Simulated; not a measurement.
# Ni2, PBE: a self-consistent calculation at fixed positions

Program: an electronic-structure code (development build), plane waves with its own PAW datasets. The system is an isolated atom, molecule or cluster in a periodic box.

## Input

Lengths are in Å, energies in eV and positions fractional. Keys for the starting density, mixing and convergence are left out.

```yaml
crystal:
  lattice:
    - [9.788384, 0.0, 0.0]
    - [0.0, 10.678242, 0.0]
    - [0.0, 0.0, 10.085649]
  atoms:
    - { symbol: Ni, position: [0.912546, 0.871493, 0.336621] }
    - { symbol: Ni, position: [0.794309, 0.744408, 0.593778] }
kpoints:
  mp_grid: { grid: [1, 1, 1], shift: [0.0, 0.0, 0.0] }
magnetization:
  spin_polarized: false
scf:
  occupations: { method: fermi_dirac }
  lower_state_search: "off"
hamiltonian:
  pseudopotentials: { kind: paw }
  xc: pbe
basis:
  ecutwfc: 420
```

## Result

- Free energy: -11670.8054 eV per cell, -5835.4027 eV per atom (its zero depends on the PAW datasets)
- Energy extrapolated to zero smearing: -11670.4944 eV per cell
- Valence electrons: 36
- k-points at the start of the run: 1
- Spin: not polarised

Electrons near each atom are the smooth valence density's integral over a sphere (radii in Å: Ni 1.38). The spheres may overlap, only waves up to 11 Å⁻¹ are summed, and the values aren't ionic charges.

| Atom | Electrons |
|---|---|
| Ni 1 | 16.82 |
| Ni 2 | 16.82 |

Long-wave Fourier components of the smooth valence density, as its integral over the cell times exp(-iG·r), in electrons:

| h k l | d, Å | Re | Im |
|---|---|---|---|
| 0 1 0 | 10.678 | 11.5 | 30.2 |
| 0 0 1 | 10.086 | -23.7 | -5.26 |
| 1 0 0 | 9.788 | 19.6 | 25.8 |
| 0 1 1 | 7.332 | -4.52 | -30.9 |
| 0 1 -1 | 7.332 | -6.79 | -10.3 |
| 1 1 0 | 7.215 | -12.9 | 20.8 |
| 1 -1 0 | 7.215 | 32.5 | -9.55 |
| 1 0 1 | 7.024 | -12.8 | -27.9 |
| 1 0 -1 | 7.024 | -10.0 | -8.48 |
| 1 1 1 | 5.868 | 23.1 | -23.5 |
| 1 1 -1 | 5.868 | 0.02 | -0.04 |
| 1 -1 1 | 5.868 | -22.2 | 1.49 |
| 1 -1 -1 | 5.868 | -20.6 | 11.4 |
| 0 2 0 | 5.339 | -17.0 | 15.1 |

This state isn't known to be the ground state.
